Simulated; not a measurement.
# NbCrF6, PBE +U: a self-consistent calculation at fixed positions

Program: an electronic-structure code (development build), plane waves with its own PAW datasets. The cell is strained, with displaced atoms. It was generated, and needn't be a real material.

## Input

Lengths are in Å, energies in eV and positions fractional. Keys for the starting density, mixing and convergence are left out.

```yaml
crystal:
  lattice:
    - [0.017347, 5.581418, -0.010023]
    - [5.573843, 0.017347, 0.022704]
    - [2.778275, 2.807028, -4.274015]
  atoms:
    - { symbol: Nb, position: [0.012254, 0.001748, 0.998524] }
    - { symbol: Cr, position: [0.490507, 0.48594, 0.012568] }
    - { symbol: F, position: [0.249974, 0.233267, 0.003063] }
    - { symbol: F, position: [0.251799, 0.76227, 0.989881] }
    - { symbol: F, position: [0.762028, 0.756672, 0.999516] }
    - { symbol: F, position: [0.752589, 0.243228, 0.99942] }
    - { symbol: F, position: [0.206418, 0.198617, 0.575401] }
    - { symbol: F, position: [0.787803, 0.787393, 0.431753] }
kpoints:
  mp_grid: { grid: [4, 4, 4], shift: [0.5, 0.5, 0.0] }
magnetization:
  spin_polarized: true
scf:
  occupations: { method: fermi_dirac }
hamiltonian:
  pseudopotentials: { kind: paw }
  xc: pbe
  hubbard:
    projectors: all-electron-ortho-atomic
    sites:
      - { species: Cr, l: d, u_eff: 6.79 }
      - { species: Nb, l: d, u_eff: 1.86 }
basis:
  ecutwfc: 420
```

## Result

- Free energy: -12781.1177 eV per cell, -1597.6397 eV per atom (its zero depends on the PAW datasets)
- Energy extrapolated to zero smearing: -12781.1168 eV per cell
- Valence electrons: 69
- k-points at the start of the run: 32
- Spin: collinear
- Total spin moment of the cell: about 3.0 μB

Electrons near each atom are the smooth valence density's integral over a sphere (radii in Å: Nb 1.40, Cr 1.40, F 0.96). The spheres may overlap, only waves up to 11 Å⁻¹ are summed, and the values aren't ionic charges. The spin moments are the program's own, from other spheres that don't overlap.

| Atom | Electrons | Spin moment, μB |
|---|---|---|
| Nb 1 | 12.71 | -0.40 |
| Cr 2 | 13.10 | 3.12 |
| F 3 | 6.84 | -0.03 |
| F 4 | 6.82 | -0.03 |
| F 5 | 6.78 | -0.03 |
| F 6 | 6.80 | -0.03 |
| F 7 | 6.81 | 0.02 |
| F 8 | 6.78 | 0.02 |

Long-wave Fourier components of the smooth valence density, as its integral over the cell times exp(-iG·r), in electrons:

| h k l | d, Å | Re | Im |
|---|---|---|---|
| 0 1 0 | 4.688 | 3.26 | -0.89 |
| 1 0 1 | 4.683 | 1.21 | -0.39 |
| 1 0 0 | 4.668 | 1.72 | -1.26 |
| 0 1 1 | 4.654 | 1.35 | -0.06 |
| 0 0 1 | 4.280 | 33.6 | -0.20 |
| 1 1 1 | 3.956 | 31.2 | 0.78 |
| 1 -1 0 | 3.932 | 31.1 | -2.07 |
| 1 1 0 | 2.910 | 6.18 | -0.07 |
| 1 -1 1 | 2.908 | 5.90 | -2.13 |
| 1 1 2 | 2.901 | 5.51 | -0.08 |
| 1 -1 -1 | 2.884 | 5.65 | -0.33 |
| 2 0 1 | 2.791 | 4.46 | 0.43 |
| 0 2 1 | 2.787 | 4.49 | 0.92 |
| 0 1 -1 | 2.548 | -7.48 | -1.97 |

This state isn't known to be the ground state.
